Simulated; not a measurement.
# Ag2Tb2, PBE: a self-consistent calculation at fixed positions

Program: an electronic-structure code (development build), plane waves with its own PAW datasets. The cell is strained, with displaced atoms. It was generated, and needn't be a real material.

## Input

Lengths are in Å, energies in eV and positions fractional. Keys for the starting density, mixing and convergence are left out.

```yaml
crystal:
  lattice:
    - [3.751322, 0.111928, -3.588724]
    - [0.051713, 3.634972, -0.060215]
    - [3.750806, -0.008502, 3.588208]
  atoms:
    - { symbol: Ag, position: [0.022355, 0.014072, 0.995307] }
    - { symbol: Ag, position: [0.5254, 0.970965, 0.501254] }
    - { symbol: Tb, position: [0.987171, 0.524891, 0.491252] }
    - { symbol: Tb, position: [0.488555, 0.436454, 0.98542] }
kpoints:
  mp_grid: { grid: [4, 5, 4], shift: [0.5, 0.0, 0.0] }
magnetization:
  spin_polarized: false
scf:
  occupations: { method: fermi_dirac }
  lower_state_search: "off"
hamiltonian:
  pseudopotentials: { kind: paw }
  xc: pbe
basis:
  ecutwfc: 420
```

## Result

- Free energy: -35059.7037 eV per cell, -8764.9259 eV per atom (its zero depends on the PAW datasets)
- Energy extrapolated to zero smearing: -35058.8574 eV per cell
- Valence electrons: 76
- k-points at the start of the run: 40
- Spin: not polarised

Electrons near each atom are the smooth valence density's integral over a sphere (radii in Å: Ag 1.40, Tb 1.40). The spheres may overlap, only waves up to 11 Å⁻¹ are summed, and the values aren't ionic charges.

| Atom | Electrons |
|---|---|
| Ag 1 | 18.12 |
| Ag 2 | 18.13 |
| Tb 3 | 16.87 |
| Tb 4 | 16.87 |

Long-wave Fourier components of the smooth valence density, as the integral over the cell of the density times exp(-iG·r), in electrons:

| h k l | d, Å | Re | Im |
|---|---|---|---|
| 0 0 1 | 5.186 | -0.05 | 1.19 |
| 1 0 0 | 5.183 | 0.04 | 0.45 |
| 1 0 1 | 3.750 | 2.06 | -8.08 |
| 0 1 0 | 3.632 | 2.98 | -1.76 |
| 1 0 -1 | 3.587 | 1.72 | -4.63 |
| 1 1 0 | 3.037 | -1.58 | 3.05 |
| 0 1 -1 | 2.982 | 0.43 | -9.82 |
| 0 1 1 | 2.969 | 1.47 | -9.55 |
| 1 -1 0 | 2.916 | 0.41 | -2.85 |
| 1 1 1 | 2.646 | 41.9 | 3.30 |
| 1 1 -1 | 2.596 | 41.8 | -0.03 |
| 0 0 2 | 2.593 | 42.7 | 3.49 |
| 2 0 0 | 2.591 | 41.7 | -3.47 |
| 1 -1 1 | 2.573 | 41.3 | -3.51 |

This state isn't known to be the ground state. Spin polarisation was switched off, and a magnetic state may lie much lower.
